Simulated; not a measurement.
# Ag4In2La2, r2SCAN: a self-consistent calculation at fixed positions

Program: an electronic-structure code (development build), plane waves with its own PAW datasets. The cell is strained, with displaced atoms. It was generated, and needn't be a real material.

## Input

Lengths are in Å, energies in eV and positions fractional. Keys for the starting density, mixing and convergence are left out.

```yaml
crystal:
  lattice:
    - [-3.725372, 7.233427, 3.365784]
    - [3.537492, -0.142987, 3.463878]
    - [3.429553, 3.486328, -0.035048]
  atoms:
    - { symbol: Ag, position: [0.121227, 0.372485, 0.272529] }
    - { symbol: Ag, position: [0.627987, 0.876929, 0.239506] }
    - { symbol: Ag, position: [0.370178, 0.122213, 0.750418] }
    - { symbol: Ag, position: [0.877179, 0.631157, 0.754129] }
    - { symbol: In, position: [0.002865, 5.8e-05, 0.013281] }
    - { symbol: In, position: [0.492908, 0.494586, 0.00142] }
    - { symbol: La, position: [0.249345, 0.749055, 0.500638] }
    - { symbol: La, position: [0.750435, 0.236404, 0.513615] }
kpoints:
  mp_grid: { grid: [3, 4, 5], shift: [0.0, 0.5, 0.5] }
magnetization:
  spin_polarized: false
scf:
  occupations: { method: fermi_dirac }
  lower_state_search: "off"
hamiltonian:
  pseudopotentials: { kind: paw }
  xc: r2scan
basis:
  ecutwfc: 500
```

## Result

- Free energy: -54171.6871 eV per cell, -6771.4609 eV per atom (its zero depends on the PAW datasets)
- Energy extrapolated to zero smearing: -54171.6402 eV per cell
- Valence electrons: 124
- k-points at the start of the run: 30
- Spin: not polarised

Electrons near each atom are the smooth valence density's integral over a sphere (radii in Å: Ag 1.40, In 1.40, La 1.40). The spheres may overlap, only waves up to 11 Å⁻¹ are summed, and the values aren't ionic charges.

| Atom | Electrons |
|---|---|
| Ag 1 | 18.19 |
| Ag 2 | 18.17 |
| Ag 3 | 18.18 |
| Ag 4 | 18.17 |
| In 5 | 11.51 |
| In 6 | 11.49 |
| La 7 | 8.29 |
| La 8 | 8.28 |

Long-wave Fourier components of the smooth valence density, as the integral over the cell of the density times exp(-iG·r), in electrons:

| h k l | d, Å | Re | Im |
|---|---|---|---|
| 1 0 0 | 8.209 | 1.17 | -0.76 |
| 1 0 1 | 4.261 | -1.60 | 1.28 |
| 0 1 0 | 4.240 | 1.43 | 0.00 |
| 0 1 1 | 4.182 | 1.15 | 1.69 |
| 1 -1 0 | 4.181 | 7.32 | 0.50 |
| 2 0 0 | 4.104 | 6.41 | 0.48 |
| 0 0 1 | 4.019 | 6.16 | -0.15 |
| 1 1 1 | 3.966 | 7.34 | -0.35 |
| 2 0 1 | 3.582 | -28.8 | 0.07 |
| 1 -1 -1 | 3.526 | -28.6 | -1.28 |
| 1 1 0 | 3.456 | -28.7 | 0.92 |
| 2 -1 0 | 3.362 | -1.29 | -0.49 |
| 1 0 -1 | 3.187 | -2.29 | 2.15 |
| 2 1 1 | 3.167 | -0.79 | -4.31 |

This state isn't known to be the ground state.
